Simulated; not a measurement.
# Si2Cu2Er2, r2SCAN: a self-consistent calculation at fixed positions

Program: an electronic-structure code (development build), plane waves with its own PAW datasets. The cell is strained, with displaced atoms. It was generated, and needn't be a real material.

## Input

Lengths are in Å, energies in eV and positions fractional. Keys for the starting density, mixing and convergence are left out.

```yaml
crystal:
  lattice:
    - [4.125661, -0.009224, 0.004833]
    - [-2.070819, 3.566402, -0.007142]
    - [0.008544, -0.009645, 7.297078]
  atoms:
    - { symbol: Si, position: [0.325181, 0.660502, 0.741287] }
    - { symbol: Si, position: [0.650361, 0.323228, 0.261752] }
    - { symbol: Cu, position: [0.308129, 0.648865, 0.261324], spin: 1.0 }
    - { symbol: Cu, position: [0.707988, 0.36873, 0.740706], spin: 1.0 }
    - { symbol: Er, position: [0.002747, 0.012892, 0.004635], spin: 3.0 }
    - { symbol: Er, position: [0.026303, 0.004421, 0.495375], spin: 3.0 }
kpoints:
  mp_grid: { grid: [5, 5, 3], shift: [0.5, 0.5, 0.5] }
magnetization:
  spin_polarized: true
scf:
  occupations: { method: fermi_dirac, width: 0.0307 }
hamiltonian:
  pseudopotentials: { kind: paw }
  xc: r2scan
basis:
  ecutwfc: 500
```

## Result

- Free energy: -38743.8281 eV per cell, -6457.3047 eV per atom (its zero depends on the PAW datasets)
- Energy extrapolated to zero smearing: -38743.8253 eV per cell
- Valence electrons: 90
- k-points at the start of the run: 38
- Spin: collinear
- Total spin moment of the cell: about 6.0 μB

Electrons near each atom are the smooth valence density's integral over a sphere (radii in Å: Si 1.40, Cu 1.40, Er 1.40). The spheres may overlap, only waves up to 11 Å⁻¹ are summed, and the values aren't ionic charges. The spin moments are the program's own, from other spheres that don't overlap.

| Atom | Electrons | Spin moment, μB |
|---|---|---|
| Si 1 | 3.60 | -0.01 |
| Si 2 | 3.58 | -0.01 |
| Cu 3 | 18.88 | 0.01 |
| Cu 4 | 18.87 | 0.01 |
| Er 5 | 19.82 | 2.94 |
| Er 6 | 19.89 | 2.96 |

Long-wave Fourier components of the smooth valence density, as its integral over the cell times exp(-iG·r), in electrons:

| h k l | d, Å | Re | Im |
|---|---|---|---|
| 0 0 1 | 7.297 | -2.78 | -1.14 |
| 0 0 2 | 3.648 | -2.57 | 0.47 |
| 1 -1 0 | 3.577 | 13.2 | -1.31 |
| 1 0 0 | 3.563 | 20.2 | -2.56 |
| 0 1 0 | 3.562 | 10.2 | -0.73 |
| 1 -1 1 | 3.216 | 24.2 | 2.07 |
| 1 -1 -1 | 3.208 | -21.7 | 3.71 |
| 0 1 -1 | 3.204 | -19.4 | 1.31 |
| 1 0 1 | 3.203 | -25.4 | 3.12 |
| 1 0 -1 | 3.201 | 27.2 | 1.57 |
| 0 1 1 | 3.197 | 21.9 | -3.27 |
| 1 -1 2 | 2.558 | 37.6 | -1.01 |
| 0 1 -2 | 2.552 | 45.5 | -2.17 |
| 1 0 2 | 2.550 | 37.3 | -3.03 |

This state isn't known to be the ground state. An open f shell has many self-consistent states, and a run often ends in a higher one.
